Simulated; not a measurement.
# CaSb2O6, PBE: a self-consistent calculation at fixed positions

Program: an electronic-structure code (development build), plane waves with its own PAW datasets. The cell is disordered. It was generated, and needn't be a real material.

## Input

Lengths are in Å, energies in eV and positions fractional. Keys for the starting density, mixing and convergence are left out.

```yaml
crystal:
  lattice:
    - [4.675037, 0.570765, -0.485107]
    - [-0.674874, 4.907296, -0.515396]
    - [-0.553806, -0.649771, 5.360369]
  atoms:
    - { symbol: Ca, position: [0.578404, 0.226472, 0.783336] }
    - { symbol: Sb, position: [0.34179, 0.53452, 0.280344] }
    - { symbol: Sb, position: [0.121325, 0.908662, 0.961753] }
    - { symbol: O, position: [0.671033, 0.922048, 0.350453] }
    - { symbol: O, position: [0.071625, 0.437709, 0.755754] }
    - { symbol: O, position: [0.138682, 0.15184, 0.386896] }
    - { symbol: O, position: [0.742561, 0.660496, 0.633674] }
    - { symbol: O, position: [0.763606, 0.265278, 0.28411] }
    - { symbol: O, position: [0.049148, 0.842081, 0.504709] }
kpoints:
  mp_grid: { grid: [4, 4, 4], shift: [0.5, 0.0, 0.5] }
magnetization:
  spin_polarized: false
scf:
  occupations: { method: fermi_dirac }
  lower_state_search: "off"
hamiltonian:
  pseudopotentials: { kind: paw }
  xc: pbe
basis:
  ecutwfc: 420
```

## Result

- Free energy: -18174.7066 eV per cell, -2019.4118 eV per atom (its zero depends on the PAW datasets)
- Energy extrapolated to zero smearing: -18174.6261 eV per cell
- Valence electrons: 76
- k-points at the start of the run: 32
- Spin: not polarised

Electrons near each atom are the smooth valence density's integral over a sphere (radii in Å: Ca 1.40, Sb 1.40, O 0.95). The spheres may overlap, only waves up to 11 Å⁻¹ are summed, and the values aren't ionic charges.

| Atom | Electrons |
|---|---|
| Ca 1 | 8.41 |
| Sb 2 | 12.92 |
| Sb 3 | 12.94 |
| O 4 | 5.35 |
| O 5 | 5.43 |
| O 6 | 5.43 |
| O 7 | 5.43 |
| O 8 | 5.37 |
| O 9 | 5.39 |

Long-wave Fourier components of the smooth valence density, as its integral over the cell times exp(-iG·r), in electrons:

| h k l | d, Å | Re | Im |
|---|---|---|---|
| 0 0 1 | 5.178 | -6.22 | -4.85 |
| 0 1 0 | 4.867 | 1.85 | 1.11 |
| 1 0 0 | 4.616 | 6.39 | -6.90 |
| 0 1 -1 | 3.995 | 4.56 | -2.24 |
| 1 0 -1 | 3.903 | 7.37 | -13.0 |
| 1 -1 0 | 3.439 | 4.03 | -3.58 |
| 1 1 0 | 3.267 | 12.5 | 8.18 |
| 1 1 -1 | 3.235 | 7.72 | 9.43 |
| 0 1 1 | 3.221 | 4.42 | 0.43 |
| 1 0 1 | 3.119 | -3.35 | -1.48 |
| 1 -1 -1 | 2.885 | -21.3 | -3.30 |
| 1 -1 1 | 2.845 | 10.6 | -11.6 |
| 0 0 2 | 2.589 | -9.45 | 13.6 |
| 0 1 -2 | 2.518 | 11.4 | 5.76 |

This state isn't known to be the ground state.
